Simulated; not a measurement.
# O8Be5Sr2, r2SCAN: a self-consistent calculation at fixed positions

Program: an electronic-structure code (development build), plane waves with its own PAW datasets. The cell is a crystal's, with a point defect. It was generated, and needn't be a real material.

## Input

Lengths are in Å, energies in eV and positions fractional. Keys for the starting density, mixing and convergence are left out.

```yaml
crystal:
  lattice:
    - [4.553932, -0.060373, -0.022672]
    - [-2.329251, 4.083891, -0.00772]
    - [-0.044051, -0.042752, 9.172144]
  atoms:
    - { symbol: O, position: [0.668856, 0.327065, 0.219656] }
    - { symbol: O, position: [0.325034, 0.634368, 0.750503] }
    - { symbol: Be, position: [0.022975, 0.007796, 0.008427] }
    - { symbol: Be, position: [0.022061, 0.0219, 0.482079] }
    - { symbol: O, position: [0.699791, 0.997626, 0.023931] }
    - { symbol: O, position: [0.310196, 0.346828, 0.507758] }
    - { symbol: O, position: [0.009266, 0.708179, 0.010975] }
    - { symbol: O, position: [0.653323, 0.01223, 0.521473] }
    - { symbol: O, position: [0.354292, 0.328402, 0.988879] }
    - { symbol: O, position: [0.020439, 0.686073, 0.487686] }
    - { symbol: Sr, position: [0.332777, 0.672317, 0.261006] }
    - { symbol: Sr, position: [0.642652, 0.358427, 0.761179] }
    - { symbol: Be, position: [0.354818, 0.676759, 0.59491] }
    - { symbol: Be, position: [0.309378, 0.636602, 0.910183] }
    - { symbol: Be, position: [0.617879, 0.320465, 0.068641] }
kpoints:
  mp_grid: { grid: [5, 5, 2], shift: [0.0, 0.0, 0.5] }
magnetization:
  spin_polarized: false
scf:
  occupations: { method: methfessel_paxton, width: 0.1379 }
  lower_state_search: "off"
hamiltonian:
  pseudopotentials: { kind: paw }
  xc: r2scan
total_charge: -1
basis:
  ecutwfc: 500
```

## Result

- Free energy: -12133.8738 eV per cell, -808.9249 eV per atom (its zero depends on the PAW datasets)
- Energy extrapolated to zero smearing: -12133.8726 eV per cell
- Valence electrons: 79
- k-points at the start of the run: 25
- Spin: not polarised

Electrons near each atom are the smooth valence density's integral over a sphere (radii in Å: O 0.95, Be 1.31, Sr 1.40). The spheres may overlap, only waves up to 11 Å⁻¹ are summed, and the values aren't ionic charges.

| Atom | Electrons |
|---|---|
| O 1 | 5.80 |
| O 2 | 5.98 |
| Be 3 | 6.29 |
| Be 4 | 4.59 |
| O 5 | 5.85 |
| O 6 | 5.82 |
| O 7 | 5.92 |
| O 8 | 5.70 |
| O 9 | 6.04 |
| O 10 | 5.68 |
| Sr 11 | 8.04 |
| Sr 12 | 8.11 |
| Be 13 | 4.95 |
| Be 14 | 3.90 |
| Be 15 | 5.80 |

Long-wave Fourier components of the smooth valence density, as its integral over the cell times exp(-iG·r), in electrons:

| h k l | d, Å | Re | Im |
|---|---|---|---|
| 0 0 1 | 9.171 | 2.61 | 0.55 |
| 0 0 2 | 4.586 | 12.1 | -3.68 |
| 0 1 0 | 4.053 | -11.0 | 0.93 |
| 1 -1 0 | 4.014 | -7.76 | 0.13 |
| 1 0 0 | 3.926 | -11.0 | -2.30 |
| 0 1 -1 | 3.720 | -1.17 | 0.81 |
| 0 1 1 | 3.694 | 1.71 | -4.17 |
| 1 -1 -1 | 3.683 | 2.37 | -6.93 |
| 1 -1 1 | 3.672 | 1.86 | -0.70 |
| 1 0 -1 | 3.626 | -1.89 | 5.56 |
| 1 0 1 | 3.592 | 0.53 | 1.58 |
| 0 0 3 | 3.057 | -2.38 | -0.90 |
| 0 1 -2 | 3.051 | 14.0 | 2.93 |
| 1 -1 -2 | 3.027 | 8.80 | -2.27 |

This state isn't known to be the ground state.
